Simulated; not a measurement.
# Co3S2Sn, PBE: a self-consistent calculation at fixed positions

Program: an electronic-structure code (development build), plane waves with its own PAW datasets. The cell is a crystal's, with a point defect. It was generated, and needn't be a real material.

## Input

Lengths are in Å, energies in eV and positions fractional. Keys for the starting density, mixing and convergence are left out.

```yaml
crystal:
  lattice:
    - [2.724286, 4.73602, 0.001478]
    - [-2.729379, 4.73896, 0.004377]
    - [-0.00067, -3.155562, 4.458985]
  atoms:
    - { symbol: Co, position: [0.983144, 0.006555, 0.509291] }
    - { symbol: Co, position: [0.491399, 0.011875, 0.515675] }
    - { symbol: Co, position: [0.056214, 0.441951, 0.465124] }
    - { symbol: S, position: [0.371164, 0.254187, 0.933169] }
    - { symbol: S, position: [0.821191, 0.668288, 0.169109] }
    - { symbol: Sn, position: [0.471932, 0.500855, 0.503701] }
kpoints:
  mp_grid: { grid: [4, 4, 4], shift: [0.0, 0.5, 0.0] }
magnetization:
  spin_polarized: false
scf:
  occupations: { method: fermi_dirac }
  lower_state_search: "off"
hamiltonian:
  pseudopotentials: { kind: paw }
  xc: pbe
total_charge: 2
basis:
  ecutwfc: 420
```

## Result

- Free energy: -23222.0350 eV per cell, -3870.3392 eV per atom (its zero depends on the PAW datasets)
- Energy extrapolated to zero smearing: -23221.8479 eV per cell
- Valence electrons: 75
- k-points at the start of the run: 32
- Spin: not polarised

Electrons near each atom are the smooth valence density's integral over a sphere (radii in Å: Co 1.39, S 1.32, Sn 1.40). The spheres may overlap, only waves up to 11 Å⁻¹ are summed, and the values aren't ionic charges.

| Atom | Electrons |
|---|---|
| Co 1 | 16.50 |
| Co 2 | 16.34 |
| Co 3 | 16.70 |
| S 4 | 5.04 |
| S 5 | 5.41 |
| Sn 6 | 12.14 |

Long-wave Fourier components of the smooth valence density, as its integral over the cell times exp(-iG·r), in electrons:

| h k l | d, Å | Re | Im |
|---|---|---|---|
| 1 1 -1 | 4.464 | 0.93 | -5.60 |
| 0 0 1 | 4.461 | -48.0 | -2.51 |
| 0 1 0 | 4.461 | 2.93 | -7.36 |
| 1 0 0 | 4.455 | 2.32 | -5.47 |
| 1 1 0 | 3.869 | -10.4 | 5.13 |
| 1 0 -1 | 3.860 | -7.46 | 11.0 |
| 0 1 -1 | 3.859 | -9.36 | -1.60 |
| 1 2 -1 | 2.734 | -0.47 | -0.51 |
| 0 1 1 | 2.733 | -4.12 | 9.49 |
| 2 1 -1 | 2.732 | -3.17 | -10.5 |
| 1 1 -2 | 2.731 | -2.03 | 7.07 |
| 1 0 1 | 2.730 | -2.91 | -0.33 |
| 1 -1 0 | 2.727 | 1.07 | 6.14 |
| 2 2 -1 | 2.333 | -37.6 | -2.66 |

This state isn't known to be the ground state.
